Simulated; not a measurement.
# S8B4K2, a composed functional: a self-consistent calculation at fixed positions

Program: an electronic-structure code (development build), plane waves with its own PAW datasets. The cell is a crystal's, with a point defect. It was generated, and needn't be a real material.

## Input

Lengths are in Å, energies in eV and positions fractional. Keys for the starting density, mixing and convergence are left out.

```yaml
crystal:
  lattice:
    - [6.653832, -0.036378, 0.003677]
    - [3.36988, -7.923108, 0.059195]
    - [2.156604, 0.029341, -5.611785]
  atoms:
    - { symbol: S, position: [0.279002, 0.039836, 0.746508] }
    - { symbol: S, position: [0.290485, 0.972254, 0.262951] }
    - { symbol: S, position: [0.883441, 0.720084, 0.614975] }
    - { symbol: B, position: [0.579058, 0.283765, 0.131164] }
    - { symbol: B, position: [0.465882, 0.039142, 0.944292] }
    - { symbol: B, position: [0.509744, 0.964503, 0.456653] }
    - { symbol: S, position: [0.473336, 0.250489, 0.923282] }
    - { symbol: S, position: [0.701641, 0.708869, 0.446078] }
    - { symbol: K, position: [0.91867, 0.272867, 0.540095] }
    - { symbol: K, position: [0.186242, 0.701813, 0.024448] }
    - { symbol: S, position: [0.693728, 0.125781, 0.319619] }
    - { symbol: S, position: [0.772204, 0.916982, 0.826126] }
    - { symbol: B, position: [0.155199, 0.549701, 0.544193] }
    - { symbol: S, position: [0.70763, 0.440468, 0.034005] }
kpoints:
  mp_grid: { grid: [3, 3, 3], shift: [0.0, 0.0, 0.0] }
magnetization:
  spin_polarized: false
scf:
  occupations: { method: gaussian, width: 0.0155 }
  lower_state_search: "off"
hamiltonian:
  pseudopotentials: { kind: paw }
  xc: { exchange: r2scan, correlation: pbesol }
basis:
  ecutwfc: 500
```

## Result

- Free energy: -10990.7820 eV per cell, -785.0559 eV per atom (its zero depends on the PAW datasets)
- Energy extrapolated to zero smearing: -10990.7820 eV per cell
- Valence electrons: 78
- k-points at the start of the run: 14
- Spin: not polarised

Electrons near each atom are the smooth valence density's integral over a sphere (radii in Å: S 1.32, B 1.15, K 1.40). The spheres may overlap, only waves up to 11 Å⁻¹ are summed, and the values aren't ionic charges.

| Atom | Electrons |
|---|---|
| S 1 | 5.60 |
| S 2 | 5.41 |
| S 3 | 6.26 |
| B 4 | 3.53 |
| B 5 | 3.36 |
| B 6 | 2.86 |
| S 7 | 5.81 |
| S 8 | 5.68 |
| K 9 | 7.88 |
| K 10 | 7.82 |
| S 11 | 5.60 |
| S 12 | 5.76 |
| B 13 | 2.49 |
| S 14 | 5.49 |

Long-wave Fourier components of the smooth valence density, as its integral over the cell times exp(-iG·r), in electrons:

| h k l | d, Å | Re | Im |
|---|---|---|---|
| 0 1 0 | 7.904 | 9.92 | -0.93 |
| 1 1 0 | 5.812 | -3.07 | 2.13 |
| 1 0 0 | 5.751 | -3.24 | 7.03 |
| 0 0 1 | 5.612 | 0.17 | 2.24 |
| 1 0 1 | 4.933 | -10.3 | -3.71 |
| 1 1 1 | 4.931 | 8.05 | 3.07 |
| 0 1 -1 | 4.608 | -0.89 | -1.02 |
| 0 1 1 | 4.545 | -2.93 | 1.25 |
| 1 2 0 | 4.049 | -13.5 | -7.77 |
| 1 -1 0 | 3.988 | -11.8 | -9.85 |
| 0 2 0 | 3.952 | -6.77 | -3.57 |
| 1 -1 1 | 3.699 | -3.54 | -5.17 |
| 1 2 1 | 3.697 | -2.75 | 4.91 |
| 1 1 -1 | 3.501 | 9.93 | 15.2 |

This state isn't known to be the ground state.
